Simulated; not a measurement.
# Ni3S2, PBE +U: a self-consistent calculation at fixed positions

Program: an electronic-structure code (development build), plane waves with its own PAW datasets. The cell is a known structure type with other elements put in, then strained and with its atoms displaced. It was generated, and needn't be a real material.

## Input

Lengths are in Å, energies in eV and positions fractional. Keys for the starting density, mixing and convergence are left out.

```yaml
crystal:
  lattice:
    - [3.956965, 0.014001, 0.000728]
    - [-0.015003, 3.923959, 0.015844]
    - [-0.028379, -0.01323, 3.93979]
  atoms:
    - { symbol: Ni, position: [0.980816, 0.278163, 0.778672] }
    - { symbol: Ni, position: [0.760627, 0.009259, 0.241802] }
    - { symbol: Ni, position: [0.263862, 0.778374, 0.013136] }
    - { symbol: S, position: [0.282831, 0.278316, 0.230433] }
    - { symbol: S, position: [0.719221, 0.765691, 0.739166] }
kpoints:
  mp_grid: { grid: [5, 5, 5], shift: [0.0, 0.5, 0.0] }
magnetization:
  spin_polarized: true
scf:
  occupations: { method: fermi_dirac }
hamiltonian:
  pseudopotentials: { kind: paw }
  xc: pbe
  hubbard:
    projectors: all-electron-ortho-atomic
    sites: [{ species: Ni, l: d, u_eff: 4.56 }]
    double_counting: amf
basis:
  ecutwfc: 420
```

## Result

- Free energy: -19324.7258 eV per cell, -3864.9452 eV per atom (its zero depends on the PAW datasets)
- Energy extrapolated to zero smearing: -19324.6905 eV per cell
- Valence electrons: 66
- k-points at the start of the run: 63
- Spin: collinear, with every site's spin moment under 0.01 μB

Electrons near each atom are the smooth valence density's integral over a sphere (radii in Å: Ni 1.38, S 1.32). The spheres may overlap, only waves up to 11 Å⁻¹ are summed, and the values aren't ionic charges.

| Atom | Electrons |
|---|---|
| Ni 1 | 18.32 |
| Ni 2 | 18.47 |
| Ni 3 | 18.56 |
| S 4 | 5.89 |
| S 5 | 5.87 |

Long-wave Fourier components of the smooth valence density, as its integral over the cell times exp(-iG·r), in electrons:

| h k l | d, Å | Re | Im |
|---|---|---|---|
| 1 0 0 | 3.957 | 13.2 | 1.85 |
| 0 0 1 | 3.940 | 18.8 | -1.46 |
| 0 1 0 | 3.924 | 14.8 | -0.85 |
| 1 0 -1 | 2.802 | -4.82 | -24.6 |
| 1 -1 0 | 2.787 | -12.4 | 25.0 |
| 1 1 0 | 2.786 | 9.22 | -2.92 |
| 1 0 1 | 2.782 | 7.28 | -0.40 |
| 0 1 1 | 2.781 | 11.1 | -4.86 |
| 0 1 -1 | 2.779 | -6.06 | 24.9 |
| 1 -1 -1 | 2.281 | -12.2 | 4.08 |
| 1 1 -1 | 2.279 | -12.2 | -1.38 |
| 1 1 1 | 2.270 | 34.1 | -7.55 |
| 1 -1 1 | 2.269 | -11.8 | -0.99 |
| 2 0 0 | 1.978 | -11.9 | 5.70 |

This state isn't known to be the ground state.
